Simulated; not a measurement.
# Sr2Au2Sb2, PBE0: a self-consistent calculation at fixed positions

Program: an electronic-structure code (development build), plane waves with its own PAW datasets. The cell is a known structure type with other elements put in, at an estimated volume. It was generated, and needn't be a real material.

## Input

Lengths are in Å, energies in eV and positions fractional. Keys for the starting density, mixing and convergence are left out.

```yaml
crystal:
  lattice:
    - [4.60609, 0.0, 0.0]
    - [-2.303045, 3.988992, 0.0]
    - [0.0, 0.0, 8.432125]
  atoms:
    - { symbol: Sr, position: [0.0, 0.0, 0.0] }
    - { symbol: Sr, position: [0.0, 0.0, 0.5] }
    - { symbol: Au, position: [0.3333, 0.6667, 0.75] }
    - { symbol: Au, position: [0.6666, 0.3333, 0.25] }
    - { symbol: Sb, position: [0.3333, 0.6667, 0.25] }
    - { symbol: Sb, position: [0.6666, 0.3333, 0.75] }
kpoints:
  mp_grid: { grid: [3, 3, 1], shift: [0, 0, 0] }
magnetization:
  spin_polarized: false
scf:
  occupations: { method: fermi_dirac }
hamiltonian:
  pseudopotentials: { kind: paw }
  xc: pbe0
basis:
  ecutwfc: 420
```

## Result

The hybrid ran on the mesh above. Its free energy and density were then corrected to a 5×5×2 mesh, by adding the change that a PBE run showed between the two meshes.

- Free energy: -46373.3206 eV per cell, -7728.8868 eV per atom (its zero depends on the PAW datasets)
- Valence electrons: 88
- k-points at the start of the run: 4
- Spin: not polarised

Electrons near each atom are the smooth valence density's integral over a sphere (radii in Å: Sr 1.40, Au 1.40, Sb 1.40). The spheres may overlap, only waves up to 11 Å⁻¹ are summed, and the values aren't ionic charges.

| Atom | Electrons |
|---|---|
| Sr 1 | 8.03 |
| Sr 2 | 8.03 |
| Au 3 | 18.02 |
| Au 4 | 18.02 |
| Sb 5 | 13.34 |
| Sb 6 | 13.34 |

Long-wave Fourier components of the smooth valence density, as its integral over the cell times exp(-iG·r), in electrons:

| h k l | d, Å | Re | Im |
|---|---|---|---|
| 0 0 2 | 4.216 | -39.1 | 0.00 |
| 0 1 0 | 3.989 | -13.1 | 0.00 |
| 1 0 0 | 3.989 | -13.1 | -0.01 |
| 1 -1 0 | 3.989 | -13.1 | -0.01 |
| 0 1 1 | 3.606 | -5.64 | 0.00 |
| 0 1 -1 | 3.606 | 5.64 | 0.00 |
| 1 0 1 | 3.606 | 5.64 | 0.00 |
| 1 0 -1 | 3.606 | -5.64 | 0.00 |
| 1 -1 1 | 3.606 | -5.64 | 0.00 |
| 1 -1 -1 | 3.606 | 5.64 | 0.00 |
| 0 1 2 | 2.898 | 28.8 | 0.00 |
| 0 1 -2 | 2.898 | 28.8 | 0.00 |
| 1 0 2 | 2.898 | 28.8 | 0.01 |
| 1 0 -2 | 2.898 | 28.8 | 0.01 |

This state isn't known to be the ground state.
